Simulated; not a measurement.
# B8Ni6Sc2, PBE: a self-consistent calculation at fixed positions

Program: an electronic-structure code (development build), plane waves with its own PAW datasets. The cell is a known structure type with other elements put in, then strained and with its atoms displaced. It was generated, and needn't be a real material.

## Input

Lengths are in Å, energies in eV and positions fractional. Keys for the starting density, mixing and convergence are left out.

```yaml
crystal:
  lattice:
    - [2.844732, 0.023267, -0.013391]
    - [1.375848, -5.605716, 0.035365]
    - [0.044569, 0.070017, -9.500652]
  atoms:
    - { symbol: B, position: [0.652931, 0.702682, 0.748491] }
    - { symbol: B, position: [0.347888, 0.287133, 0.251993] }
    - { symbol: Ni, position: [0.197407, 0.607519, 0.394487] }
    - { symbol: Ni, position: [0.77259, 0.397226, 0.895441] }
    - { symbol: Ni, position: [0.816119, 0.400301, 0.599754] }
    - { symbol: Ni, position: [0.212584, 0.592545, 0.108373] }
    - { symbol: B, position: [0.363779, 0.261192, 0.752766] }
    - { symbol: B, position: [0.630887, 0.733295, 0.255713] }
    - { symbol: Sc, position: [0.494493, 0.998292, 0.005983] }
    - { symbol: Sc, position: [0.497536, 0.012848, 0.50282] }
    - { symbol: B, position: [0.148144, 0.695035, 0.898185] }
    - { symbol: B, position: [0.844526, 0.302858, 0.399016] }
    - { symbol: B, position: [0.83534, 0.310258, 0.10567] }
    - { symbol: B, position: [0.158287, 0.698055, 0.612978] }
    - { symbol: Ni, position: [0.998017, 0.983929, 0.747591] }
    - { symbol: Ni, position: [0.981666, 0.020725, 0.247315] }
kpoints:
  mp_grid: { grid: [6, 3, 2], shift: [0.0, 0.5, 0.5] }
magnetization:
  spin_polarized: false
scf:
  occupations: { method: fermi_dirac }
  lower_state_search: "off"
hamiltonian:
  pseudopotentials: { kind: paw }
  xc: pbe
basis:
  ecutwfc: 420
```

## Result

- Free energy: -40560.6130 eV per cell, -2535.0383 eV per atom (its zero depends on the PAW datasets)
- Energy extrapolated to zero smearing: -40560.4674 eV per cell
- Valence electrons: 154
- k-points at the start of the run: 18
- Spin: not polarised

Electrons near each atom are the smooth valence density's integral over a sphere (radii in Å: B 1.15, Ni 1.38, Sc 1.40). The spheres may overlap, only waves up to 11 Å⁻¹ are summed, and the values aren't ionic charges.

| Atom | Electrons |
|---|---|
| B 1 | 3.02 |
| B 2 | 3.02 |
| Ni 3 | 18.18 |
| Ni 4 | 18.20 |
| Ni 5 | 18.22 |
| Ni 6 | 18.23 |
| B 7 | 2.83 |
| B 8 | 2.86 |
| Sc 9 | 9.88 |
| Sc 10 | 9.90 |
| B 11 | 2.90 |
| B 12 | 3.02 |
| B 13 | 2.98 |
| B 14 | 3.01 |
| Ni 15 | 18.39 |
| Ni 16 | 18.41 |

Long-wave Fourier components of the smooth valence density, as its integral over the cell times exp(-iG·r), in electrons:

| h k l | d, Å | Re | Im |
|---|---|---|---|
| 0 0 1 | 9.500 | -0.53 | -0.92 |
| 0 1 0 | 5.616 | -6.97 | -1.36 |
| 0 1 -1 | 4.866 | -14.7 | -0.85 |
| 0 1 1 | 4.804 | 14.2 | 0.22 |
| 0 0 2 | 4.750 | -5.05 | -1.69 |
| 0 1 -2 | 3.653 | -25.4 | -0.42 |
| 0 1 2 | 3.601 | -26.6 | -2.11 |
| 0 0 3 | 3.167 | -1.61 | 0.45 |
| 0 2 0 | 2.808 | 45.0 | -1.54 |
| 0 1 -3 | 2.776 | -25.8 | 2.97 |
| 1 0 0 | 2.768 | 28.4 | 1.25 |
| 1 1 0 | 2.747 | 31.9 | 1.69 |
| 0 1 3 | 2.741 | 28.7 | 1.04 |
| 0 2 -1 | 2.704 | 34.9 | 1.98 |

This state isn't known to be the ground state.
